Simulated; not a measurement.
# Ir12Lu12Si12, r2SCAN: a self-consistent calculation at fixed positions

Program: an electronic-structure code (development build), plane waves with its own PAW datasets. The cell is a slab in vacuum. It was generated, and needn't be a real material.

## Input

Lengths are in Å, energies in eV and positions fractional. Keys for the starting density, mixing and convergence are left out.

```yaml
crystal:
  lattice:
    - [7.460734, 0.0, 0.0]
    - [-0.013689, -4.148745, 0.0]
    - [0.0, 0.0, 30.947967]
  atoms:
    - { symbol: Ir, position: [0.442054, 0.276345, 0.197334] }
    - { symbol: Ir, position: [0.443941, 0.228463, 0.420973] }
    - { symbol: Ir, position: [0.453771, 0.221604, 0.637796] }
    - { symbol: Ir, position: [0.938092, 0.696051, 0.156374] }
    - { symbol: Ir, position: [0.943013, 0.766239, 0.370983] }
    - { symbol: Ir, position: [0.917558, 0.740179, 0.589683] }
    - { symbol: Ir, position: [0.057928, 0.250984, 0.094493] }
    - { symbol: Ir, position: [0.081854, 0.237821, 0.30869] }
    - { symbol: Ir, position: [0.069205, 0.288564, 0.525414] }
    - { symbol: Ir, position: [0.573881, 0.751124, 0.05107] }
    - { symbol: Ir, position: [0.57741, 0.732059, 0.266121] }
    - { symbol: Ir, position: [0.596411, 0.756959, 0.489088] }
    - { symbol: Lu, position: [0.692284, 0.256714, 0.123138] }
    - { symbol: Lu, position: [0.698813, 0.208697, 0.340144] }
    - { symbol: Lu, position: [0.703943, 0.292768, 0.555643] }
    - { symbol: Lu, position: [0.185954, 0.73666, 0.022758] }
    - { symbol: Lu, position: [0.185973, 0.754518, 0.233977] }
    - { symbol: Lu, position: [0.203614, 0.747904, 0.453793] }
    - { symbol: Lu, position: [0.816573, 0.207923, 0.013976] }
    - { symbol: Lu, position: [0.822352, 0.243304, 0.235359] }
    - { symbol: Lu, position: [0.826969, 0.268561, 0.442109] }
    - { symbol: Lu, position: [0.303289, 0.766663, 0.128473] }
    - { symbol: Lu, position: [0.303156, 0.790551, 0.34313] }
    - { symbol: Lu, position: [0.327313, 0.77211, 0.56772] }
    - { symbol: Si, position: [0.129218, 0.226818, 0.173893] }
    - { symbol: Si, position: [0.115636, 0.251888, 0.38246] }
    - { symbol: Si, position: [0.14419, 0.28724, 0.599737] }
    - { symbol: Si, position: [0.63221, 0.794598, 0.186864] }
    - { symbol: Si, position: [0.628457, 0.725233, 0.407925] }
    - { symbol: Si, position: [0.61745, 0.794493, 0.620472] }
    - { symbol: Si, position: [0.395634, 0.232778, 0.066664] }
    - { symbol: Si, position: [0.390996, 0.252887, 0.279778] }
    - { symbol: Si, position: [0.40423, 0.274831, 0.489799] }
    - { symbol: Si, position: [0.884815, 0.729895, 0.079103] }
    - { symbol: Si, position: [0.903427, 0.790277, 0.293562] }
    - { symbol: Si, position: [0.915523, 0.722492, 0.51291] }
kpoints:
  mp_grid: { grid: [3, 4, 1], shift: [0.5, 0.5, 0.0] }
magnetization:
  spin_polarized: false
scf:
  occupations: { method: fermi_dirac, width: 0.021 }
  lower_state_search: "off"
hamiltonian:
  pseudopotentials: { kind: paw }
  xc: r2scan
basis:
  ecutwfc: 500
```

## Result

- Free energy: -328005.9837 eV per cell, -9111.2773 eV per atom (its zero depends on the PAW datasets)
- Energy extrapolated to zero smearing: -328005.9679 eV per cell
- Valence electrons: 552
- k-points at the start of the run: 6
- Spin: not polarised

Electrons near each atom are the smooth valence density's integral over a sphere (radii in Å: Ir 1.40, Lu 1.40, Si 1.40). The spheres may overlap, only waves up to 11 Å⁻¹ are summed, and the values aren't ionic charges.

| Atom | Electrons |
|---|---|
| Ir 1 | 16.15 |
| Ir 2 | 16.31 |
| Ir 3 | 15.93 |
| Ir 4 | 16.22 |
| Ir 5 | 16.28 |
| Ir 6 | 16.11 |
| Ir 7 | 16.20 |
| Ir 8 | 16.39 |
| Ir 9 | 16.32 |
| Ir 10 | 16.07 |
| Ir 11 | 16.12 |
| Ir 12 | 16.16 |
| Lu 13 | 23.06 |
| Lu 14 | 23.00 |
| Lu 15 | 23.05 |
| Lu 16 | 22.81 |
| Lu 17 | 23.01 |
| Lu 18 | 22.98 |
| Lu 19 | 22.79 |
| Lu 20 | 23.03 |
| Lu 21 | 23.01 |
| Lu 22 | 23.03 |
| Lu 23 | 23.08 |
| Lu 24 | 22.97 |
| Si 25 | 3.82 |
| Si 26 | 3.94 |
| Si 27 | 3.54 |
| Si 28 | 3.73 |
| Si 29 | 3.69 |
| Si 30 | 3.69 |
| Si 31 | 3.55 |
| Si 32 | 3.69 |
| Si 33 | 4.01 |
| Si 34 | 3.89 |
| Si 35 | 3.95 |
| Si 36 | 4.17 |

Long-wave Fourier components of the smooth valence density, as its integral over the cell times exp(-iG·r), in electrons:

| h k l | d, Å | Re | Im |
|---|---|---|---|
| 0 0 1 | 30.948 | -90.9 | -222 |
| 0 0 2 | 15.474 | 73.0 | -78.4 |
| 0 0 3 | 10.316 | -10.8 | -5.66 |
| 0 0 4 | 7.737 | -1.30 | -63.9 |
| 1 0 0 | 7.461 | 7.10 | 6.00 |
| 1 0 1 | 7.253 | 15.5 | -15.2 |
| 1 0 -1 | 7.253 | 14.3 | 16.9 |
| 1 0 2 | 6.720 | 8.14 | 21.7 |
| 1 0 -2 | 6.720 | 12.1 | -4.11 |
| 0 0 5 | 6.190 | 32.0 | -6.89 |
| 1 0 3 | 6.045 | -0.10 | -3.53 |
| 1 0 -3 | 6.045 | 3.45 | 6.33 |
| 1 0 4 | 5.370 | 24.8 | -0.59 |
| 1 0 -4 | 5.370 | 12.3 | 16.5 |

This state isn't known to be the ground state.
